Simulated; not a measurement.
# Tl2CdGaSe4, r2SCAN: a self-consistent calculation at fixed positions

Program: an electronic-structure code (development build), plane waves with its own PAW datasets. The cell is a known structure type with other elements put in, at an estimated volume. It was generated, and needn't be a real material.

## Input

Lengths are in Å, energies in eV and positions fractional. Keys for the starting density, mixing and convergence are left out.

```yaml
crystal:
  lattice:
    - [-4.004569, 4.004569, 3.381132]
    - [4.004569, -4.004569, 3.381132]
    - [4.004569, 4.004569, -3.381132]
  atoms:
    - { symbol: Tl, position: [0.5, 0.0, 0.5] }
    - { symbol: Tl, position: [0.0, 0.5, 0.5] }
    - { symbol: Cd, position: [0.5, 0.5, 0.0] }
    - { symbol: Ga, position: [0.0, 0.0, 0.0] }
    - { symbol: Se, position: [0.94972, 0.94972, 0.34988] }
    - { symbol: Se, position: [0.05028, 0.40016, 0.0] }
    - { symbol: Se, position: [0.59984, 0.59984, 0.65012] }
    - { symbol: Se, position: [0.40016, 0.05028, 0.0] }
kpoints:
  mp_grid: { grid: [4, 4, 3], shift: [0.5, 0.5, 0.5] }
magnetization:
  spin_polarized: false
scf:
  occupations: { method: fermi_dirac }
  lower_state_search: "off"
hamiltonian:
  pseudopotentials: { kind: paw }
  xc: r2scan
basis:
  ecutwfc: 500
```

## Result

- Free energy: -56892.3796 eV per cell, -7111.5474 eV per atom (its zero depends on the PAW datasets)
- Energy extrapolated to zero smearing: -56892.3109 eV per cell
- Valence electrons: 123
- k-points at the start of the run: 16
- Spin: not polarised

Electrons near each atom are the smooth valence density's integral over a sphere (radii in Å: Tl 1.40, Cd 1.40, Ga 1.40, Se 1.40). The spheres may overlap, only waves up to 11 Å⁻¹ are summed, and the values aren't ionic charges.

| Atom | Electrons |
|---|---|
| Tl 1 | 11.11 |
| Tl 2 | 11.11 |
| Cd 3 | 18.64 |
| Ga 4 | 11.96 |
| Se 5 | 14.96 |
| Se 6 | 14.96 |
| Se 7 | 14.96 |
| Se 8 | 14.96 |

Long-wave Fourier components of the smooth valence density, as its integral over the cell times exp(-iG·r), in electrons:

| h k l | d, Å | Re | Im |
|---|---|---|---|
| 0 0 1 | 5.663 | 19.6 | 0.00 |
| 1 -1 0 | 5.663 | 19.6 | 0.00 |
| 0 1 0 | 5.167 | -2.07 | 0.00 |
| 0 1 -1 | 5.167 | -2.07 | 0.00 |
| 1 0 0 | 5.167 | -2.07 | 0.00 |
| 1 0 -1 | 5.167 | -2.07 | 0.00 |
| 1 -1 1 | 4.005 | 13.7 | 0.00 |
| 1 -1 -1 | 4.005 | 13.7 | 0.00 |
| 1 1 -1 | 3.381 | -5.14 | 0.00 |
| 0 1 1 | 3.165 | -6.52 | -32.2 |
| 0 1 -2 | 3.165 | -6.52 | -32.2 |
| 1 0 1 | 3.165 | -6.52 | -32.2 |
| 1 0 -2 | 3.165 | -6.52 | -32.2 |
| 1 -2 0 | 3.165 | -6.52 | -32.2 |

This state isn't known to be the ground state.
